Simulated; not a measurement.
# RbCdN3S6, PBE: a self-consistent calculation at fixed positions

Program: an electronic-structure code (development build), plane waves with its own PAW datasets. The cell is a known structure type with other elements put in, then strained and with its atoms displaced. It was generated, and needn't be a real material.

## Input

Lengths are in Å, energies in eV and positions fractional. Keys for the starting density, mixing and convergence are left out.

```yaml
crystal:
  lattice:
    - [6.230594, 0.068154, 0.022684]
    - [0.068154, 6.151844, 0.002906]
    - [0.022684, 0.002906, 6.229375]
  atoms:
    - { symbol: Rb, position: [0.999565, 0.011393, 0.999158] }
    - { symbol: Cd, position: [0.525592, 0.492014, 0.480084] }
    - { symbol: "N", position: [0.997015, 0.49628, 0.485067] }
    - { symbol: "N", position: [0.487977, 0.982876, 0.509877] }
    - { symbol: "N", position: [0.515953, 0.481751, 0.989541] }
    - { symbol: S, position: [0.007877, 0.24354, 0.510069] }
    - { symbol: S, position: [0.994448, 0.763784, 0.514976] }
    - { symbol: S, position: [0.505593, 0.974318, 0.239126] }
    - { symbol: S, position: [0.493667, 0.986659, 0.748818] }
    - { symbol: S, position: [0.250415, 0.510094, 0.993777] }
    - { symbol: S, position: [0.747468, 0.509346, 0.008574] }
kpoints:
  mp_grid: { grid: [3, 3, 3], shift: [0.5, 0.0, 0.5] }
magnetization:
  spin_polarized: false
scf:
  occupations: { method: fermi_dirac }
  lower_state_search: "off"
hamiltonian:
  pseudopotentials: { kind: paw }
  xc: pbe
basis:
  ecutwfc: 420
```

## Result

- Free energy: -18078.9026 eV per cell, -1643.5366 eV per atom (its zero depends on the PAW datasets)
- Energy extrapolated to zero smearing: -18078.6965 eV per cell
- Valence electrons: 80
- k-points at the start of the run: 14
- Spin: not polarised

Electrons near each atom are the smooth valence density's integral over a sphere (radii in Å: Rb 1.40, Cd 1.40, N 1.02, S 1.32). The spheres may overlap, only waves up to 11 Å⁻¹ are summed, and the values aren't ionic charges.

| Atom | Electrons |
|---|---|
| Rb 1 | 7.48 |
| Cd 2 | 18.59 |
| N 3 | 5.16 |
| N 4 | 5.24 |
| N 5 | 5.33 |
| S 6 | 5.79 |
| S 7 | 5.53 |
| S 8 | 5.45 |
| S 9 | 6.01 |
| S 10 | 5.52 |
| S 11 | 6.11 |

Long-wave Fourier components of the smooth valence density, as its integral over the cell times exp(-iG·r), in electrons:

| h k l | d, Å | Re | Im |
|---|---|---|---|
| 1 0 0 | 6.229 | -15.1 | 2.93 |
| 0 0 1 | 6.229 | -14.8 | -1.40 |
| 0 1 0 | 6.151 | -14.7 | 0.23 |
| 1 1 0 | 4.426 | 10.6 | -4.00 |
| 1 0 1 | 4.421 | 10.7 | -0.12 |
| 1 0 -1 | 4.389 | 8.68 | -3.70 |
| 0 1 1 | 4.378 | 10.0 | 2.63 |
| 0 1 -1 | 4.375 | 9.83 | -2.44 |
| 1 -1 0 | 4.329 | 10.8 | -2.70 |
| 1 1 1 | 3.618 | 0.56 | 0.75 |
| 1 1 -1 | 3.598 | 1.74 | 3.59 |
| 1 -1 1 | 3.563 | 0.72 | 1.16 |
| 1 -1 -1 | 3.548 | 0.81 | 4.04 |
| 2 0 0 | 3.115 | 32.3 | -4.50 |

This state isn't known to be the ground state.
